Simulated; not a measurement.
# P2Ca2Ag2, r2SCAN: a self-consistent calculation at fixed positions

Program: an electronic-structure code (development build), plane waves with its own PAW datasets. The cell is a known structure type with other elements put in, then strained and with its atoms displaced. It was generated, and needn't be a real material.

## Input

Lengths are in Å, energies in eV and positions fractional. Keys for the starting density, mixing and convergence are left out.

```yaml
crystal:
  lattice:
    - [4.159446, 0.018742, 0.097745]
    - [-2.063492, 3.717898, -0.022228]
    - [0.182454, 0.057429, 7.893216]
  atoms:
    - { symbol: P, position: [0.295388, 0.57989, 0.23975] }
    - { symbol: P, position: [0.698122, 0.326104, 0.748743] }
    - { symbol: Ca, position: [0.996879, 0.023225, 0.999868] }
    - { symbol: Ca, position: [0.969084, 0.969318, 0.486474] }
    - { symbol: Ag, position: [0.354585, 0.710215, 0.744409] }
    - { symbol: Ag, position: [0.64391, 0.320476, 0.2708] }
kpoints:
  mp_grid: { grid: [5, 5, 3], shift: [0.5, 0.5, 0.0] }
magnetization:
  spin_polarized: false
scf:
  occupations: { method: fermi_dirac }
  lower_state_search: "off"
hamiltonian:
  pseudopotentials: { kind: paw }
  xc: r2scan
basis:
  ecutwfc: 500
```

## Result

- Free energy: -20373.9039 eV per cell, -3395.6506 eV per atom (its zero depends on the PAW datasets)
- Energy extrapolated to zero smearing: -20373.9020 eV per cell
- Valence electrons: 68
- k-points at the start of the run: 38
- Spin: not polarised

Electrons near each atom are the smooth valence density's integral over a sphere (radii in Å: P 1.39, Ca 1.40, Ag 1.40). The spheres may overlap, only waves up to 11 Å⁻¹ are summed, and the values aren't ionic charges.

| Atom | Electrons |
|---|---|
| P 1 | 4.84 |
| P 2 | 4.73 |
| Ca 3 | 8.42 |
| Ca 4 | 8.46 |
| Ag 5 | 18.37 |
| Ag 6 | 18.44 |

Long-wave Fourier components of the smooth valence density, as the integral over the cell of the density times exp(-iG·r), in electrons:

| h k l | d, Å | Re | Im |
|---|---|---|---|
| 0 0 1 | 7.886 | -2.67 | -0.57 |
| 0 0 2 | 3.943 | -21.3 | 3.55 |
| 0 1 0 | 3.727 | -0.45 | 0.12 |
| 1 0 0 | 3.643 | -6.29 | 1.25 |
| 1 -1 0 | 3.617 | -4.63 | 0.24 |
| 0 1 1 | 3.388 | -21.4 | 2.06 |
| 1 0 1 | 3.369 | 18.5 | -2.82 |
| 0 1 -1 | 3.351 | 22.9 | -3.72 |
| 1 -1 1 | 3.330 | -17.8 | -1.60 |
| 1 0 -1 | 3.249 | -15.4 | -1.65 |
| 1 -1 -1 | 3.247 | 19.6 | 6.20 |
| 1 0 2 | 2.742 | 21.8 | 1.03 |
| 0 1 2 | 2.728 | 23.1 | -0.36 |
| 1 -1 2 | 2.711 | 27.0 | 1.52 |

This state isn't known to be the ground state.
